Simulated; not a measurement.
# EuGe2In2, LDA with spin-orbit coupling: a self-consistent calculation at fixed positions

Program: an electronic-structure code (development build), plane waves with its own PAW datasets. The cell is a known structure type with other elements put in, then strained and with its atoms displaced. It was generated, and needn't be a real material.

## Input

Lengths are in Å, energies in eV and positions fractional. Keys for the starting density, mixing and convergence are left out.

```yaml
crystal:
  lattice:
    - [2.358643, 3.963738, 0.014696]
    - [-2.281908, 3.919435, 0.043335]
    - [-0.049748, 0.058199, 8.070934]
  atoms:
    - { symbol: Eu, position: [0.996157, 0.021878, 0.016971], spin: 7, spin_axis: [-0.00616, 0.00721, 0.99996] }
    - { symbol: Ge, position: [0.336973, 0.296312, 0.26856] }
    - { symbol: Ge, position: [0.654905, 0.647726, 0.723396] }
    - { symbol: In, position: [0.402748, 0.260013, 0.618445] }
    - { symbol: In, position: [0.640336, 0.730858, 0.319311] }
kpoints:
  mp_grid: { grid: [5, 5, 3], shift: [0.5, 0.0, 0.0] }
magnetization:
  noncollinear: true
  spin_orbit: true
scf:
  occupations: { method: fermi_dirac }
hamiltonian:
  pseudopotentials: { kind: paw_fr }
  xc: lda
basis:
  ecutwfc: 420
```

## Result

- Free energy: -27924.0874 eV per cell, -5584.8175 eV per atom (its zero depends on the PAW datasets)
- Energy extrapolated to zero smearing: -27924.0341 eV per cell
- Valence electrons: 71
- k-points at the start of the run: 75
- Spin: spinor wavefunctions
- Total spin moment of the cell: about (0.6, 0.5, 6.8) μB

Electrons near each atom are the smooth valence density's integral over a sphere (radii in Å: Eu 1.40, Ge 1.40, In 1.40). The spheres may overlap, only waves up to 11 Å⁻¹ are summed, and the values aren't ionic charges. The spin moments are the program's own, under a smooth weight round each atom that overlaps its neighbours', so an atom can show some of a neighbour's spin and they needn't add up to the total.

| Atom | Electrons | Spin moment (x, y, z), μB |
|---|---|---|
| Eu 1 | 14.70 | 0.53, 0.42, 6.34 |
| Ge 2 | 13.08 | 0.00, 0.00, 0.00 |
| Ge 3 | 12.82 | 0.00, 0.00, -0.02 |
| In 4 | 11.50 | 0.00, 0.00, -0.01 |
| In 5 | 11.59 | 0.00, 0.00, 0.01 |

Long-wave Fourier components of the smooth valence density, as its integral over the cell times exp(-iG·r), in electrons:

| h k l | d, Å | Re | Im |
|---|---|---|---|
| 0 0 1 | 8.070 | -2.21 | -4.42 |
| 0 0 2 | 4.035 | -15.1 | -5.86 |
| 1 0 0 | 4.033 | -13.8 | 1.79 |
| 0 1 0 | 3.965 | 0.14 | -3.46 |
| 1 1 0 | 3.941 | -10.5 | -2.41 |
| 1 0 -1 | 3.612 | 28.6 | 2.12 |
| 1 0 1 | 3.603 | 12.0 | -0.67 |
| 0 1 1 | 3.584 | 8.09 | -2.90 |
| 1 1 1 | 3.562 | 25.0 | 1.54 |
| 0 1 -1 | 3.533 | 18.1 | 4.83 |
| 1 1 -1 | 3.521 | 11.0 | -8.06 |
| 1 0 -2 | 2.857 | 25.3 | -4.22 |
| 0 1 2 | 2.854 | 9.09 | -5.73 |
| 1 0 2 | 2.848 | 17.3 | -2.19 |

This state isn't known to be the ground state.
